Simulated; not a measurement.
# Pd2Te2, PBE +U: a self-consistent calculation at fixed positions

Program: an electronic-structure code (development build), plane waves with its own PAW datasets. The cell is a known structure type with other elements put in, at an estimated volume. It was generated, and needn't be a real material.

## Input

Lengths are in Å, energies in eV and positions fractional. Keys for the starting density, mixing and convergence are left out.

```yaml
crystal:
  lattice:
    - [3.03224593, 3.03224593, 0.0]
    - [-3.03224593, 3.03224593, 0.0]
    - [0.0, 0.0, 6.06449186]
  atoms:
    - { symbol: Pd, position: [0.0, 0.0, 0.0], spin: 2.0 }
    - { symbol: Pd, position: [0.5, 0.5, 0.5], spin: 2.0 }
    - { symbol: Te, position: [0.0, 0.0, 0.5] }
    - { symbol: Te, position: [0.5, 0.5, 0.0] }
kpoints:
  mp_grid: { grid: [4, 4, 3], shift: [0.5, 0.5, 0.5] }
magnetization:
  spin_polarized: true
scf:
  occupations: { method: fermi_dirac, width: 0.0788 }
hamiltonian:
  pseudopotentials: { kind: paw }
  xc: pbe
  hubbard:
    projectors: all-electron-ortho-atomic
    sites: [{ species: Pd, l: d, u_eff: 2.3 }]
basis:
  ecutwfc: 420
```

## Result

- Free energy: -27904.2227 eV per cell, -6976.0557 eV per atom (its zero depends on the PAW datasets)
- Energy extrapolated to zero smearing: -27904.1915 eV per cell
- Valence electrons: 68
- k-points at the start of the run: 6
- Spin: collinear, with every site's spin moment under 0.01 μB

Electrons near each atom are the smooth valence density's integral over a sphere (radii in Å: Pd 1.40, Te 1.40). The spheres may overlap, only waves up to 11 Å⁻¹ are summed, and the values aren't ionic charges.

| Atom | Electrons |
|---|---|
| Pd 1 | 17.02 |
| Pd 2 | 17.02 |
| Te 3 | 13.86 |
| Te 4 | 13.86 |

Long-wave Fourier components of the smooth valence density, as the integral over the cell of the density times exp(-iG·r), in electrons:

| h k l | d, Å | Re | Im |
|---|---|---|---|
| 0 1 1 | 3.501 | 4.94 | 0.00 |
| 0 1 -1 | 3.501 | 4.94 | 0.00 |
| 1 0 1 | 3.501 | 4.94 | 0.00 |
| 1 0 -1 | 3.501 | 4.94 | 0.00 |
| 0 0 2 | 3.032 | 42.2 | 0.00 |
| 1 1 0 | 3.032 | 42.2 | 0.00 |
| 1 -1 0 | 3.032 | 42.2 | 0.00 |
| 0 2 0 | 2.144 | 29.6 | 0.00 |
| 1 1 2 | 2.144 | 29.6 | 0.00 |
| 1 1 -2 | 2.144 | 29.6 | 0.00 |
| 1 -1 2 | 2.144 | 29.6 | 0.00 |
| 1 -1 -2 | 2.144 | 29.6 | 0.00 |
| 2 0 0 | 2.144 | 29.6 | 0.00 |
| 0 1 3 | 1.829 | 2.24 | 0.00 |

This state isn't known to be the ground state.
